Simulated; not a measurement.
# Co2PrSi2, r2SCAN: a self-consistent calculation at fixed positions

Program: an electronic-structure code (development build), plane waves with its own PAW datasets. The cell is a known structure type with other elements put in, then strained and with its atoms displaced. It was generated, and needn't be a real material.

## Input

Lengths are in Å, energies in eV and positions fractional. Keys for the starting density, mixing and convergence are left out.

```yaml
crystal:
  lattice:
    - [-0.035101, 3.865115, 0.180245]
    - [3.923933, -0.035101, -0.112228]
    - [2.098104, 1.668173, -5.190922]
  atoms:
    - { symbol: Co, position: [0.744194, 0.246143, 0.498071] }
    - { symbol: Co, position: [0.246028, 0.752246, 0.502342] }
    - { symbol: Pr, position: [0.996114, 0.999882, 0.000577] }
    - { symbol: Si, position: [0.36916, 0.369586, 0.248698] }
    - { symbol: Si, position: [0.614567, 0.625666, 0.748529] }
kpoints:
  mp_grid: { grid: [5, 5, 4], shift: [0.0, 0.5, 0.5] }
magnetization:
  spin_polarized: false
scf:
  occupations: { method: methfessel_paxton, width: 0.0328 }
  lower_state_search: standard
hamiltonian:
  pseudopotentials: { kind: paw }
  xc: r2scan
basis:
  ecutwfc: 500
```

## Result

- Free energy: -18491.3950 eV per cell, -3698.2790 eV per atom (its zero depends on the PAW datasets)
- Energy extrapolated to zero smearing: -18491.3949 eV per cell
- Valence electrons: 55
- k-points at the start of the run: 50
- Spin: not polarised

Electrons near each atom are the smooth valence density's integral over a sphere (radii in Å: Co 1.39, Pr 1.40, Si 1.40). The spheres may overlap, only waves up to 11 Å⁻¹ are summed, and the values aren't ionic charges.

| Atom | Electrons |
|---|---|
| Co 1 | 16.95 |
| Co 2 | 16.97 |
| Pr 3 | 10.46 |
| Si 4 | 3.73 |
| Si 5 | 3.75 |

Long-wave Fourier components of the smooth valence density, as its integral over the cell times exp(-iG·r), in electrons:

| h k l | d, Å | Re | Im |
|---|---|---|---|
| 0 0 1 | 5.202 | -21.1 | 0.01 |
| 0 1 1 | 3.738 | 3.80 | -0.09 |
| 1 0 0 | 3.727 | 4.55 | 0.03 |
| 0 1 0 | 3.600 | 5.23 | -0.03 |
| 1 0 1 | 3.508 | 5.15 | 0.02 |
| 1 -1 0 | 2.766 | -17.7 | -0.44 |
| 1 1 1 | 2.728 | -17.7 | -0.60 |
| 1 0 -1 | 2.705 | 5.64 | 0.17 |
| 0 1 2 | 2.673 | 6.76 | 0.01 |
| 0 0 2 | 2.601 | 26.1 | -0.12 |
| 1 -1 -1 | 2.558 | 27.3 | 0.74 |
| 0 1 -1 | 2.527 | 4.81 | 0.02 |
| 1 0 2 | 2.466 | 3.88 | 0.10 |
| 1 1 0 | 2.442 | 26.1 | 0.89 |

This state isn't known to be the ground state.
